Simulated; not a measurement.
# Te2Cu3O6Br2, r2SCAN: a self-consistent calculation at fixed positions

Program: an electronic-structure code (development build), plane waves with its own PAW datasets. The cell is a slab in vacuum. It was generated, and needn't be a real material.

## Input

Lengths are in Å, energies in eV and positions fractional. Keys for the starting density, mixing and convergence are left out.

```yaml
crystal:
  lattice:
    - [5.631172, 0.0, 0.0]
    - [2.129229, 5.240132, 0.0]
    - [0.0, 0.0, 22.71217884]
  atoms:
    - { symbol: Te, position: [0.85856, 0.863649, 0.59110291] }
    - { symbol: Te, position: [0.396805, 0.403851, 0.40927949] }
    - { symbol: Cu, position: [0.249671, 0.254983, 0.55092611] }
    - { symbol: Cu, position: [0.016853, 0.002305, 0.45455022] }
    - { symbol: O, position: [0.552477, 0.945938, 0.54893453] }
    - { symbol: O, position: [0.312454, 0.707383, 0.4543344] }
    - { symbol: O, position: [0.708631, 0.326202, 0.45704626] }
    - { symbol: O, position: [0.938641, 0.564031, 0.54690182] }
    - { symbol: Cu, position: [0.627107, 0.632727, 0.50090676] }
    - { symbol: O, position: [0.241522, 0.235204, 0.45540201] }
    - { symbol: O, position: [0.021083, 0.040361, 0.54960424] }
    - { symbol: Br, position: [0.444595, 0.445219, 0.62575145] }
    - { symbol: Br, position: [0.819052, 0.824356, 0.37424855] }
kpoints:
  mp_grid: { grid: [4, 4, 1], shift: [0.0, 0.5, 0.0] }
magnetization:
  spin_polarized: false
scf:
  occupations: { method: fermi_dirac }
  lower_state_search: "off"
hamiltonian:
  pseudopotentials: { kind: paw }
  xc: r2scan
efield:
  axis: 3
  dipole_correction: true
basis:
  ecutwfc: 500
```

## Result

- Free energy: -42874.9767 eV per cell, -3298.0751 eV per atom (its zero depends on the PAW datasets)
- Energy extrapolated to zero smearing: -42874.9082 eV per cell
- Valence electrons: 139
- k-points at the start of the run: 8
- Spin: not polarised

Electrons near each atom are the smooth valence density's integral over a sphere (radii in Å: Te 1.40, Cu 1.40, O 0.95, Br 1.40). The spheres may overlap, only waves up to 11 Å⁻¹ are summed, and the values aren't ionic charges.

| Atom | Electrons |
|---|---|
| Te 1 | 14.79 |
| Te 2 | 14.60 |
| Cu 3 | 18.71 |
| Cu 4 | 18.72 |
| O 5 | 5.79 |
| O 6 | 5.79 |
| O 7 | 5.72 |
| O 8 | 5.79 |
| Cu 9 | 18.95 |
| O 10 | 5.74 |
| O 11 | 5.75 |
| Br 12 | 6.06 |
| Br 13 | 6.05 |

Long-wave Fourier components of the smooth valence density, as its integral over the cell times exp(-iG·r), in electrons:

| h k l | d, Å | Re | Im |
|---|---|---|---|
| 0 0 1 | 22.712 | -126 | 1.20 |
| 0 0 2 | 11.356 | 91.0 | -2.05 |
| 0 0 3 | 7.571 | -49.5 | 2.28 |
| 0 0 4 | 5.678 | 14.4 | -1.81 |
| 0 1 0 | 5.240 | 2.34 | -1.84 |
| 1 0 0 | 5.217 | 2.40 | -3.61 |
| 0 1 1 | 5.106 | -3.91 | 4.70 |
| 0 1 -1 | 5.106 | -1.34 | -0.33 |
| 1 0 1 | 5.085 | -5.14 | 6.12 |
| 1 0 -1 | 5.085 | -0.33 | 1.56 |
| 0 1 2 | 4.758 | 5.69 | -7.55 |
| 0 1 -2 | 4.758 | 0.13 | 2.47 |
| 1 0 2 | 4.741 | 7.96 | -8.47 |
| 1 0 -2 | 4.741 | -1.67 | 0.74 |

This state isn't known to be the ground state.
